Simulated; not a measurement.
# Dy2H2GeCo2, r2SCAN: a self-consistent calculation at fixed positions

Program: an electronic-structure code (development build), plane waves with its own PAW datasets. The cell is a crystal's, with a point defect. It was generated, and needn't be a real material.

## Input

Lengths are in Å, energies in eV and positions fractional. Keys for the starting density, mixing and convergence are left out.

```yaml
crystal:
  lattice:
    - [4.057025, -0.17, 0.136943]
    - [-0.17, 4.041254, -0.031491]
    - [0.262191, -0.060293, 7.648245]
  atoms:
    - { symbol: Dy, position: [0.231022, 0.249052, 0.6643] }
    - { symbol: Dy, position: [0.769416, 0.752536, 0.337073] }
    - { symbol: H, position: [0.249288, 0.747682, 0.495963] }
    - { symbol: H, position: [0.736435, 0.243641, 0.496399] }
    - { symbol: Ge, position: [0.757622, 0.786344, 0.840867] }
    - { symbol: Co, position: [0.785643, 0.246131, 0.004636] }
    - { symbol: Co, position: [0.246203, 0.725096, 0.002952] }
kpoints:
  mp_grid: { grid: [5, 5, 3], shift: [0.0, 0.5, 0.0] }
magnetization:
  spin_polarized: false
scf:
  occupations: { method: fermi_dirac, width: 0.1445 }
  lower_state_search: standard
hamiltonian:
  pseudopotentials: { kind: paw }
  xc: r2scan
total_charge: -1
basis:
  ecutwfc: 500
```

## Result

- Free energy: -35815.1989 eV per cell, -5116.4570 eV per atom (its zero depends on the PAW datasets)
- Energy extrapolated to zero smearing: -35814.5441 eV per cell
- Valence electrons: 91
- k-points at the start of the run: 38
- Spin: not polarised

Electrons near each atom are the smooth valence density's integral over a sphere (radii in Å: Dy 1.40, H 0.66, Ge 1.40, Co 1.39). The spheres may overlap, only waves up to 11 Å⁻¹ are summed, and the values aren't ionic charges.

| Atom | Electrons |
|---|---|
| Dy 1 | 17.89 |
| Dy 2 | 17.85 |
| H 3 | 0.68 |
| H 4 | 0.68 |
| Ge 5 | 13.38 |
| Co 6 | 16.62 |
| Co 7 | 16.56 |

Long-wave Fourier components of the smooth valence density, as its integral over the cell times exp(-iG·r), in electrons:

| h k l | d, Å | Re | Im |
|---|---|---|---|
| 0 0 1 | 7.635 | 18.7 | 10.3 |
| 1 0 0 | 4.039 | 7.63 | 10.8 |
| 0 1 0 | 4.030 | 1.04 | 10.7 |
| 0 0 2 | 3.817 | 11.5 | 8.77 |
| 1 0 1 | 3.674 | 17.4 | 5.65 |
| 0 1 -1 | 3.581 | -15.9 | 3.31 |
| 0 1 1 | 3.547 | 14.5 | 7.17 |
| 1 0 -1 | 3.475 | -12.9 | 4.81 |
| 1 -1 0 | 2.979 | 8.41 | 6.60 |
| 1 0 2 | 2.872 | -28.5 | -3.75 |
| 1 -1 1 | 2.832 | -33.6 | 13.9 |
| 0 1 -2 | 2.788 | 27.1 | -5.73 |
| 0 1 2 | 2.756 | -32.0 | -1.59 |
| 1 1 0 | 2.741 | -7.42 | 2.56 |

This state isn't known to be the ground state.
